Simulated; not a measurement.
# I2O2Br2, PBE: a self-consistent calculation at fixed positions

Program: an electronic-structure code (development build), plane waves with its own PAW datasets. The cell is disordered. It was generated, and needn't be a real material.

## Input

Lengths are in Å, energies in eV and positions fractional. Keys for the starting density, mixing and convergence are left out.

```yaml
crystal:
  lattice:
    - [5.144361, -0.953184, -0.208084]
    - [-0.080632, 4.751185, 0.446823]
    - [1.640158, 0.242649, 5.251936]
  atoms:
    - { symbol: I, position: [0.08897, 0.421105, 0.943345] }
    - { symbol: I, position: [0.811055, 0.313536, 0.521132] }
    - { symbol: O, position: [0.48054, 0.63585, 0.428385] }
    - { symbol: O, position: [0.816342, 0.878624, 0.949022] }
    - { symbol: Br, position: [0.36097, 0.960177, 0.085725] }
    - { symbol: Br, position: [0.239541, 0.003249, 0.600745] }
kpoints:
  mp_grid: { grid: [4, 4, 4], shift: [0.5, 0.5, 0.0] }
magnetization:
  spin_polarized: false
scf:
  occupations: { method: fermi_dirac }
  lower_state_search: "off"
hamiltonian:
  pseudopotentials: { kind: paw }
  xc: pbe
basis:
  ecutwfc: 420
```

## Result

- Free energy: -21715.8042 eV per cell, -3619.3007 eV per atom (its zero depends on the PAW datasets)
- Energy extrapolated to zero smearing: -21715.7049 eV per cell
- Valence electrons: 60
- k-points at the start of the run: 32
- Spin: not polarised

Electrons near each atom are the smooth valence density's integral over a sphere (radii in Å: I 1.40, O 0.95, Br 1.40). The spheres may overlap, only waves up to 11 Å⁻¹ are summed, and the values aren't ionic charges.

| Atom | Electrons |
|---|---|
| I 1 | 14.85 |
| I 2 | 14.89 |
| O 3 | 5.28 |
| O 4 | 5.29 |
| Br 5 | 5.91 |
| Br 6 | 5.94 |

Long-wave Fourier components of the smooth valence density, as its integral over the cell times exp(-iG·r), in electrons:

| h k l | d, Å | Re | Im |
|---|---|---|---|
| 0 0 1 | 5.243 | -0.28 | 6.37 |
| 1 0 0 | 4.923 | 10.5 | 1.07 |
| 0 1 0 | 4.592 | -7.13 | -9.56 |
| 1 0 1 | 4.229 | 9.14 | -3.38 |
| 1 -1 0 | 3.857 | -13.3 | 10.0 |
| 0 1 1 | 3.828 | 5.81 | 5.00 |
| 1 -1 1 | 3.204 | 3.73 | 6.21 |
| 0 1 -1 | 3.172 | -2.65 | 6.60 |
| 1 0 -1 | 3.172 | 8.65 | -17.2 |
| 1 1 1 | 3.026 | -23.4 | 10.4 |
| 1 -1 -1 | 3.018 | 5.98 | 9.00 |
| 1 1 0 | 3.013 | -2.28 | -10.4 |
| 1 0 2 | 2.642 | 7.24 | 8.57 |
| 0 0 2 | 2.621 | 22.4 | 5.05 |

This state isn't known to be the ground state.
